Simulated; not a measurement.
# O2S2La2Cu2, PBE +U: a self-consistent calculation at fixed positions

Program: an electronic-structure code (development build), plane waves with its own PAW datasets. The cell is strained, with displaced atoms. It was generated, and needn't be a real material.

## Input

Lengths are in Å, energies in eV and positions fractional. Keys for the starting density, mixing and convergence are left out.

```yaml
crystal:
  lattice:
    - [3.954328, 0.020677, 0.021765]
    - [0.020677, 4.034043, 0.035953]
    - [0.046388, 0.076629, 8.429982]
  atoms:
    - { symbol: O, position: [0.25778, 0.730145, 0.98758] }
    - { symbol: O, position: [0.737064, 0.270997, 0.98646] }
    - { symbol: S, position: [0.250525, 0.225481, 0.666856] }
    - { symbol: S, position: [0.745328, 0.730731, 0.333216] }
    - { symbol: La, position: [0.257737, 0.265005, 0.155514] }
    - { symbol: La, position: [0.771461, 0.76913, 0.848273] }
    - { symbol: Cu, position: [0.253439, 0.755694, 0.486767] }
    - { symbol: Cu, position: [0.717179, 0.265101, 0.502713] }
kpoints:
  mp_grid: { grid: [5, 5, 2], shift: [0.0, 0.0, 0.0] }
magnetization:
  spin_polarized: false
scf:
  occupations: { method: fermi_dirac }
hamiltonian:
  pseudopotentials: { kind: paw }
  xc: pbe
  hubbard: { projectors: atomic, sites: [{ species: Cu, l: d, u_eff: 3.56 }] }
basis:
  ecutwfc: 420
```

## Result

- Free energy: -28700.0721 eV per cell, -3587.5090 eV per atom (its zero depends on the PAW datasets)
- Energy extrapolated to zero smearing: -28700.0720 eV per cell
- Valence electrons: 84
- k-points at the start of the run: 26
- Spin: not polarised

Electrons near each atom are the smooth valence density's integral over a sphere (radii in Å: O 0.95, S 1.32, La 1.40, Cu 1.40). The spheres may overlap, only waves up to 11 Å⁻¹ are summed, and the values aren't ionic charges.

| Atom | Electrons |
|---|---|
| O 1 | 5.72 |
| O 2 | 5.71 |
| S 3 | 5.42 |
| S 4 | 5.45 |
| La 5 | 8.24 |
| La 6 | 8.38 |
| Cu 7 | 18.59 |
| Cu 8 | 18.61 |

Eigenvalues of the Hubbard occupation matrices (for one spin):

- Cu 7 3d: 0.99 0.99 0.99 0.99 0.99
- Cu 8 3d: 0.98 0.99 0.99 0.99 0.99

Long-wave Fourier components of the smooth valence density, as the integral over the cell of the density times exp(-iG·r), in electrons:

| h k l | d, Å | Re | Im |
|---|---|---|---|
| 0 0 1 | 8.429 | -19.4 | -0.33 |
| 0 0 2 | 4.214 | 34.7 | 4.03 |
| 0 1 0 | 4.033 | -2.01 | 0.09 |
| 1 0 0 | 3.954 | -3.95 | -0.38 |
| 0 1 1 | 3.664 | -1.50 | 1.76 |
| 0 1 -1 | 3.613 | 0.79 | -1.50 |
| 1 0 1 | 3.595 | -1.03 | 1.18 |
| 1 0 -1 | 3.565 | 7.44 | -0.41 |
| 0 1 2 | 2.940 | -16.5 | 0.15 |
| 1 0 2 | 2.899 | -12.5 | 0.57 |
| 0 1 -2 | 2.888 | 12.0 | -0.11 |
| 1 0 -2 | 2.868 | 4.48 | -0.52 |
| 1 1 0 | 2.838 | 25.2 | 1.59 |
| 0 0 3 | 2.809 | -21.7 | -0.43 |

This state isn't known to be the ground state.
